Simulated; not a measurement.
# Sn4SrF2, PBEsol: a self-consistent calculation at fixed positions

Program: an electronic-structure code (development build), plane waves with its own PAW datasets. The cell is a crystal's, with a point defect. It was generated, and needn't be a real material.

## Input

Lengths are in Å, energies in eV and positions fractional. Keys for the starting density, mixing and convergence are left out.

```yaml
crystal:
  lattice:
    - [4.515108, -0.012297, 0.034183]
    - [2.283856, -9.955158, -0.177463]
    - [-0.033809, -0.089963, -4.677109]
  atoms:
    - { symbol: Sn, position: [0.045895, 0.930458, 0.724869] }
    - { symbol: Sn, position: [0.948314, 0.087882, 0.220476] }
    - { symbol: Sr, position: [0.600409, 0.773878, 0.283682] }
    - { symbol: Sn, position: [0.722927, 0.504103, 0.686095] }
    - { symbol: Sn, position: [0.220113, 0.505179, 0.219311] }
    - { symbol: F, position: [0.202874, 0.65213, 0.754033] }
    - { symbol: F, position: [0.847988, 0.342374, 0.228567] }
kpoints:
  mp_grid: { grid: [4, 2, 4], shift: [0.0, 0.0, 0.0] }
magnetization:
  spin_polarized: false
scf:
  occupations: { method: fermi_dirac, width: 0.0487 }
  lower_state_search: "off"
hamiltonian:
  pseudopotentials: { kind: paw }
  xc: pbesol
total_charge: 1
basis:
  ecutwfc: 420
```

## Result

- Free energy: -28897.1302 eV per cell, -4128.1615 eV per atom (its zero depends on the PAW datasets)
- Energy extrapolated to zero smearing: -28897.1132 eV per cell
- Valence electrons: 79
- k-points at the start of the run: 20
- Spin: not polarised

Electrons near each atom are the smooth valence density's integral over a sphere (radii in Å: Sn 1.40, Sr 1.40, F 0.96). The spheres may overlap, only waves up to 11 Å⁻¹ are summed, and the values aren't ionic charges.

| Atom | Electrons |
|---|---|
| Sn 1 | 12.18 |
| Sn 2 | 12.03 |
| Sr 3 | 7.95 |
| Sn 4 | 11.97 |
| Sn 5 | 11.96 |
| F 6 | 6.59 |
| F 7 | 6.57 |

Long-wave Fourier components of the smooth valence density, as its integral over the cell times exp(-iG·r), in electrons:

| h k l | d, Å | Re | Im |
|---|---|---|---|
| 0 1 0 | 9.943 | -9.47 | 8.20 |
| 0 2 0 | 4.972 | 22.8 | -0.69 |
| 0 0 1 | 4.674 | -2.32 | -7.04 |
| 1 1 0 | 4.408 | 22.1 | -6.30 |
| 1 0 0 | 4.397 | 20.4 | 3.34 |
| 0 1 1 | 4.295 | -12.2 | -3.44 |
| 0 1 -1 | 4.168 | 14.9 | -3.85 |
| 1 2 0 | 3.742 | 6.37 | -4.45 |
| 1 -1 0 | 3.721 | 3.96 | 7.88 |
| 0 2 1 | 3.473 | -3.87 | 4.33 |
| 0 2 -1 | 3.341 | 1.18 | -8.39 |
| 0 3 0 | 3.314 | -6.97 | -2.39 |
| 1 0 -1 | 3.240 | 0.38 | -3.73 |
| 1 1 -1 | 3.217 | 0.92 | -2.87 |

This state isn't known to be the ground state.
